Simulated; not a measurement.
# Li4GeZr, a composed functional: a self-consistent calculation at fixed positions

Program: an electronic-structure code (development build), plane waves with its own PAW datasets. The cell is a crystal's, with a point defect. It was generated, and needn't be a real material.

## Input

Lengths are in Å, energies in eV and positions fractional. Keys for the starting density, mixing and convergence are left out.

```yaml
crystal:
  lattice:
    - [4.801205, 0.018376, 0.036099]
    - [-2.384689, 4.047386, -0.025992]
    - [-2.348957, 1.331229, 6.008458]
  atoms:
    - { symbol: Li, position: [0.797269, 0.218444, 0.364049] }
    - { symbol: Li, position: [0.201172, 0.78404, 0.639933] }
    - { symbol: Li, position: [0.935106, 0.078168, 0.780381] }
    - { symbol: Li, position: [0.077633, 0.922476, 0.219203] }
    - { symbol: Ge, position: [0.373359, 0.632287, 0.107587] }
    - { symbol: Zr, position: [0.499499, 0.497887, 0.501902] }
kpoints:
  mp_grid: { grid: [5, 5, 3], shift: [0.5, 0.0, 0.0] }
magnetization:
  spin_polarized: false
scf:
  occupations: { method: fermi_dirac }
  lower_state_search: "off"
hamiltonian:
  pseudopotentials: { kind: paw }
  xc: { exchange: r2scan, correlation: pbesol }
basis:
  ecutwfc: 500
```

## Result

- Free energy: -9331.0661 eV per cell, -1555.1777 eV per atom (its zero depends on the PAW datasets)
- Energy extrapolated to zero smearing: -9331.0226 eV per cell
- Valence electrons: 38
- k-points at the start of the run: 38
- Spin: not polarised

Electrons near each atom are the smooth valence density's integral over a sphere (radii in Å: Li 1.40, Ge 1.40, Zr 1.40). The spheres may overlap, only waves up to 11 Å⁻¹ are summed, and the values aren't ionic charges.

| Atom | Electrons |
|---|---|
| Li 1 | 2.78 |
| Li 2 | 2.83 |
| Li 3 | 2.56 |
| Li 4 | 2.68 |
| Ge 5 | 13.06 |
| Zr 6 | 10.05 |

Long-wave Fourier components of the smooth valence density, as its integral over the cell times exp(-iG·r), in electrons:

| h k l | d, Å | Re | Im |
|---|---|---|---|
| 0 0 1 | 6.029 | -2.35 | -7.92 |
| 1 0 0 | 4.051 | -10.5 | -8.30 |
| 1 -1 -1 | 4.002 | -10.5 | 8.27 |
| 0 1 0 | 3.962 | -10.5 | 8.20 |
| 1 -1 0 | 3.769 | 5.44 | 10.8 |
| 1 0 -1 | 3.753 | 4.77 | -11.0 |
| 0 1 1 | 3.696 | 5.38 | 11.0 |
| 1 0 1 | 3.073 | -2.86 | -1.09 |
| 0 1 -1 | 3.025 | -2.67 | 1.54 |
| 1 -1 -2 | 3.022 | -2.46 | 1.66 |
| 0 0 2 | 3.014 | 4.03 | -9.58 |
| 1 -1 1 | 2.738 | 0.90 | 7.40 |
| 1 0 -2 | 2.711 | 0.50 | -7.31 |
| 0 1 2 | 2.694 | 0.99 | 7.10 |

This state isn't known to be the ground state.
